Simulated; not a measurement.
# VF6Cs2, a composed functional: a self-consistent calculation at fixed positions

Program: an electronic-structure code (development build), plane waves with its own PAW datasets. The cell is a crystal's, with a point defect. It was generated, and needn't be a real material.

## Input

Lengths are in Å, energies in eV and positions fractional. Keys for the starting density, mixing and convergence are left out.

```yaml
crystal:
  lattice:
    - [-0.095752, 4.445232, 4.516797]
    - [4.602944, -0.163645, 4.58469]
    - [4.555194, 4.465374, -0.115895]
  atoms:
    - { symbol: V, position: [0.958568, 0.003657, 0.005028] }
    - { symbol: F, position: [0.766948, 0.225985, 0.247778] }
    - { symbol: F, position: [0.191622, 0.77568, 0.232676] }
    - { symbol: F, position: [0.222986, 0.770516, 0.815954] }
    - { symbol: F, position: [0.781001, 0.211595, 0.819369] }
    - { symbol: F, position: [0.161032, 0.242336, 0.806968] }
    - { symbol: F, position: [0.773421, 0.827649, 0.199597] }
    - { symbol: Cs, position: [0.24602, 0.276262, 0.282335] }
    - { symbol: Cs, position: [0.752455, 0.707438, 0.776132] }
kpoints:
  mp_grid: { grid: [4, 4, 4], shift: [0.5, 0.0, 0.0] }
magnetization:
  spin_polarized: false
scf:
  occupations: { method: fermi_dirac }
  lower_state_search: "off"
hamiltonian:
  pseudopotentials: { kind: paw }
  xc:
    exchange: { pbe: { weight: 1.0, kappa: 1.055, mu: 0.2377 } }
    correlation: pbe
basis:
  ecutwfc: 420
```

## Result

- Free energy: -19182.0150 eV per cell, -2131.3350 eV per atom (its zero depends on the PAW datasets)
- Energy extrapolated to zero smearing: -19181.8873 eV per cell
- Valence electrons: 73
- k-points at the start of the run: 32
- Spin: not polarised

Electrons near each atom are the smooth valence density's integral over a sphere (radii in Å: V 1.40, F 0.96, Cs 1.40). The spheres may overlap, only waves up to 11 Å⁻¹ are summed, and the values aren't ionic charges.

| Atom | Electrons |
|---|---|
| V 1 | 13.88 |
| F 2 | 6.64 |
| F 3 | 6.66 |
| F 4 | 6.66 |
| F 5 | 6.79 |
| F 6 | 6.68 |
| F 7 | 6.78 |
| Cs 8 | 6.70 |
| Cs 9 | 6.70 |

Long-wave Fourier components of the smooth valence density, as its integral over the cell times exp(-iG·r), in electrons:

| h k l | d, Å | Re | Im |
|---|---|---|---|
| 0 1 0 | 5.409 | 15.9 | -1.05 |
| 0 0 1 | 5.333 | 21.0 | -1.59 |
| 1 0 0 | 5.301 | 20.4 | 3.78 |
| 1 1 1 | 5.155 | 23.7 | 0.74 |
| 0 1 1 | 4.625 | 12.8 | -1.52 |
| 1 1 0 | 4.606 | 14.4 | 4.04 |
| 1 0 1 | 4.533 | 13.6 | 5.17 |
| 0 1 -1 | 3.298 | 7.42 | 3.93 |
| 1 -1 0 | 3.290 | 4.33 | 6.11 |
| 1 0 -1 | 3.282 | 7.19 | 2.15 |
| 1 2 1 | 3.245 | 5.95 | 5.10 |
| 1 1 2 | 3.187 | 7.18 | 4.26 |
| 2 1 1 | 3.167 | 7.25 | -0.47 |
| 0 2 1 | 2.809 | 8.23 | -0.92 |

This state isn't known to be the ground state.
